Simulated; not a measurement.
# Y2Ge2K2S8, PBE: a self-consistent calculation at fixed positions

Program: an electronic-structure code (development build), plane waves with its own PAW datasets. The cell is strained, with displaced atoms. It was generated, and needn't be a real material.

## Input

Lengths are in Å, energies in eV and positions fractional. Keys for the starting density, mixing and convergence are left out.

```yaml
crystal:
  lattice:
    - [6.313321, 0.004479, -0.050561]
    - [0.004628, 6.545522, 0.035847]
    - [-2.688003, 0.042332, 8.186841]
  atoms:
    - { symbol: "Y", position: [0.226049, 0.501246, 0.544657] }
    - { symbol: "Y", position: [0.788757, 0.97562, 0.460488] }
    - { symbol: Ge, position: [0.773149, 0.507334, 0.677597] }
    - { symbol: Ge, position: [0.246199, 0.013353, 0.33737] }
    - { symbol: K, position: [0.252386, 0.512897, 0.061647] }
    - { symbol: K, position: [0.737149, 0.003246, 0.95229] }
    - { symbol: S, position: [0.601519, 0.518484, 0.841103] }
    - { symbol: S, position: [0.411925, 0.03764, 0.158463] }
    - { symbol: S, position: [0.045801, 0.752053, 0.732313] }
    - { symbol: S, position: [0.968397, 0.249543, 0.304192] }
    - { symbol: S, position: [0.969475, 0.257949, 0.705113] }
    - { symbol: S, position: [0.009359, 0.725801, 0.301972] }
    - { symbol: S, position: [0.585149, 0.584303, 0.436382] }
    - { symbol: S, position: [0.411198, 0.077546, 0.571968] }
kpoints:
  mp_grid: { grid: [3, 3, 3], shift: [0.0, 0.5, 0.0] }
magnetization:
  spin_polarized: false
scf:
  occupations: { method: fermi_dirac }
  lower_state_search: "off"
hamiltonian:
  pseudopotentials: { kind: paw }
  xc: pbe
basis:
  ecutwfc: 420
```

## Result

- Free energy: -26595.2540 eV per cell, -1899.6610 eV per atom (its zero depends on the PAW datasets)
- Energy extrapolated to zero smearing: -26595.2540 eV per cell
- Valence electrons: 116
- k-points at the start of the run: 14
- Spin: not polarised

Electrons near each atom are the smooth valence density's integral over a sphere (radii in Å: Y 1.40, Ge 1.40, K 1.40, S 1.32). The spheres may overlap, only waves up to 11 Å⁻¹ are summed, and the values aren't ionic charges.

| Atom | Electrons |
|---|---|
| Y 1 | 8.87 |
| Y 2 | 8.82 |
| Ge 3 | 14.05 |
| Ge 4 | 13.67 |
| K 5 | 7.82 |
| K 6 | 7.82 |
| S 7 | 5.54 |
| S 8 | 5.41 |
| S 9 | 5.41 |
| S 10 | 5.44 |
| S 11 | 5.63 |
| S 12 | 5.43 |
| S 13 | 5.54 |
| S 14 | 5.59 |

Long-wave Fourier components of the smooth valence density, as the integral over the cell of the density times exp(-iG·r), in electrons:

| h k l | d, Å | Re | Im |
|---|---|---|---|
| 0 0 1 | 8.165 | -25.6 | 0.87 |
| 0 1 0 | 6.545 | -1.11 | 0.96 |
| 1 0 0 | 5.982 | 7.58 | 0.18 |
| 1 0 -1 | 5.787 | 16.7 | 0.01 |
| 0 1 1 | 5.134 | -1.05 | -24.4 |
| 0 1 -1 | 5.080 | 0.09 | 23.8 |
| 1 1 0 | 4.426 | -3.75 | -3.07 |
| 1 -1 0 | 4.405 | -0.38 | -4.16 |
| 1 -1 -1 | 4.342 | -5.06 | 9.92 |
| 1 1 -1 | 4.329 | 1.99 | 8.57 |
| 1 0 1 | 4.225 | -27.0 | 2.24 |
| 0 0 2 | 4.082 | -1.62 | 1.50 |
| 1 0 -2 | 4.023 | -10.4 | -2.16 |
| 1 1 1 | 3.564 | 3.22 | 12.4 |

This state isn't known to be the ground state.
